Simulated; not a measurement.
# RuAs, PBE +U: a self-consistent calculation at fixed positions

Program: an electronic-structure code (development build), plane waves with its own PAW datasets. The cell is a known structure type with other elements put in, at an estimated volume. It was generated, and needn't be a real material.

## Input

Lengths are in Å, energies in eV and positions fractional. Keys for the starting density, mixing and convergence are left out.

```yaml
crystal:
  lattice:
    - [0.0, 2.69957706, 2.69957706]
    - [2.69957706, 0.0, 2.69957706]
    - [2.69957706, 2.69957706, 0.0]
  atoms:
    - { symbol: Ru, position: [0.0, 0.0, 0.0], spin: -0.61 }
    - { symbol: As, position: [0.5, 0.5, 0.5] }
kpoints:
  mp_grid: { grid: [6, 6, 6], shift: [0.0, 0.0, 0.0] }
magnetization:
  spin_polarized: true
scf:
  occupations: { method: fermi_dirac, width: 0.0572 }
hamiltonian:
  pseudopotentials: { kind: paw }
  xc: pbe
  hubbard:
    projectors: all-electron-ortho-atomic
    sites: [{ species: Ru, l: d, u_eff: 3.05 }]
basis:
  ecutwfc: 420
```

## Result

- Free energy: -10731.3260 eV per cell, -5365.6630 eV per atom (its zero depends on the PAW datasets)
- Valence electrons: 31
- Spin: collinear
- Total spin moment of the cell: about -1.2 μB

Electrons near each atom are the smooth valence density's integral over a sphere (radii in Å: Ru 1.40, As 1.40). The spheres may overlap, only waves up to 11 Å⁻¹ are summed, and the values aren't ionic charges. The spin moments are the program's own, from other spheres that don't overlap.

| Atom | Electrons | Spin moment, μB |
|---|---|---|
| Ru 1 | 14.90 | -1.29 |
| As 2 | 14.00 | 0.14 |

Eigenvalues of the Hubbard occupation matrices (spin up; spin down):

- Ru 1 4d: 0.13 0.47 0.47 0.93 0.93; 0.73 0.73 0.95 0.95 0.98

Long-wave Fourier components of the smooth valence density, as its integral over the cell times exp(-iG·r), in electrons:

| h k l | d, Å | Re | Im |
|---|---|---|---|
| 0 0 1 | 3.117 | -0.28 | 0.00 |
| 0 1 0 | 3.117 | -0.28 | 0.00 |
| 1 0 0 | 3.117 | -0.28 | 0.00 |
| 1 1 1 | 3.117 | -0.21 | 0.00 |
| 0 1 1 | 2.700 | 17.9 | 0.00 |
| 1 0 1 | 2.700 | 17.9 | 0.00 |
| 1 1 0 | 2.700 | 17.9 | 0.00 |
| 0 1 -1 | 1.909 | 12.1 | 0.00 |
| 1 0 -1 | 1.909 | 12.1 | 0.00 |
| 1 1 2 | 1.909 | 12.3 | 0.00 |
| 1 2 1 | 1.909 | 12.3 | 0.00 |
| 1 -1 0 | 1.909 | 12.1 | 0.00 |
| 2 1 1 | 1.909 | 12.3 | 0.00 |
| 1 1 -1 | 1.628 | -1.92 | 0.00 |

This state isn't known to be the ground state.
